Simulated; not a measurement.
# Bi6Cr10, r2SCAN: a self-consistent calculation at fixed positions

Program: an electronic-structure code (development build), plane waves with its own PAW datasets. The cell is a known structure type with other elements put in, at an estimated volume. It was generated, and needn't be a real material.

## Input

Lengths are in Å, energies in eV and positions fractional. Keys for the starting density, mixing and convergence are left out.

```yaml
crystal:
  lattice:
    - [8.042072, 0.0, 0.0]
    - [-4.021036, 6.964639, 0.0]
    - [0.0, 0.0, 6.165608]
  atoms:
    - { symbol: Bi, position: [0.60957, 0.0, 0.25] }
    - { symbol: Bi, position: [0.60957, 0.60957, 0.75] }
    - { symbol: Bi, position: [0.0, 0.60957, 0.25] }
    - { symbol: Bi, position: [0.39043, 0.0, 0.75] }
    - { symbol: Bi, position: [0.39043, 0.39043, 0.25] }
    - { symbol: Bi, position: [0.0, 0.39043, 0.75] }
    - { symbol: Cr, position: [0.3333, 0.6667, 0.0] }
    - { symbol: Cr, position: [0.6666, 0.3333, 0.5] }
    - { symbol: Cr, position: [0.6667, 0.3333, 0.0] }
    - { symbol: Cr, position: [0.3334, 0.6667, 0.5] }
    - { symbol: Cr, position: [0.2517, 0.0, 0.25] }
    - { symbol: Cr, position: [0.2517, 0.2517, 0.75] }
    - { symbol: Cr, position: [0.0, 0.2517, 0.25] }
    - { symbol: Cr, position: [0.7483, 0.0, 0.75] }
    - { symbol: Cr, position: [0.7483, 0.7483, 0.25] }
    - { symbol: Cr, position: [0.0, 0.7483, 0.75] }
kpoints:
  mp_grid: { grid: [3, 3, 3], shift: [0.0, 0.0, 0.5] }
magnetization:
  spin_polarized: false
scf:
  occupations: { method: fermi_dirac }
  lower_state_search: "off"
hamiltonian:
  pseudopotentials: { kind: paw }
  xc: r2scan
basis:
  ecutwfc: 500
```

## Result

- Free energy: -108266.1101 eV per cell, -6766.6319 eV per atom (its zero depends on the PAW datasets)
- Energy extrapolated to zero smearing: -108265.4112 eV per cell
- Valence electrons: 230
- k-points at the start of the run: 10
- Spin: not polarised

Electrons near each atom are the smooth valence density's integral over a sphere (radii in Å: Bi 1.40, Cr 1.40). The spheres may overlap, only waves up to 11 Å⁻¹ are summed, and the values aren't ionic charges.

| Atom | Electrons |
|---|---|
| Bi 1 | 12.98 |
| Bi 2 | 12.98 |
| Bi 3 | 12.98 |
| Bi 4 | 12.98 |
| Bi 5 | 12.98 |
| Bi 6 | 12.98 |
| Cr 7 | 13.03 |
| Cr 8 | 13.03 |
| Cr 9 | 13.03 |
| Cr 10 | 13.03 |
| Cr 11 | 12.90 |
| Cr 12 | 12.90 |
| Cr 13 | 12.90 |
| Cr 14 | 12.90 |
| Cr 15 | 12.90 |
| Cr 16 | 12.90 |

Long-wave Fourier components of the smooth valence density, as its integral over the cell times exp(-iG·r), in electrons:

| h k l | d, Å | Re | Im |
|---|---|---|---|
| 0 1 0 | 6.965 | -14.7 | 0.00 |
| 1 0 0 | 6.965 | -14.7 | 0.00 |
| 1 -1 0 | 6.965 | -14.7 | 0.00 |
| 1 1 0 | 4.021 | -5.92 | 0.00 |
| 1 -2 0 | 4.021 | -5.92 | 0.00 |
| 2 -1 0 | 4.021 | -5.92 | 0.00 |
| 0 2 0 | 3.482 | -15.5 | 0.00 |
| 2 0 0 | 3.482 | -15.5 | 0.00 |
| 2 -2 0 | 3.482 | -15.5 | 0.00 |
| 1 1 1 | 3.368 | -0.68 | 0.00 |
| 1 1 -1 | 3.368 | 0.68 | 0.00 |
| 1 -2 1 | 3.368 | -0.68 | 0.00 |
| 1 -2 -1 | 3.368 | 0.68 | 0.00 |
| 2 -1 1 | 3.368 | 0.68 | 0.00 |

This state isn't known to be the ground state.
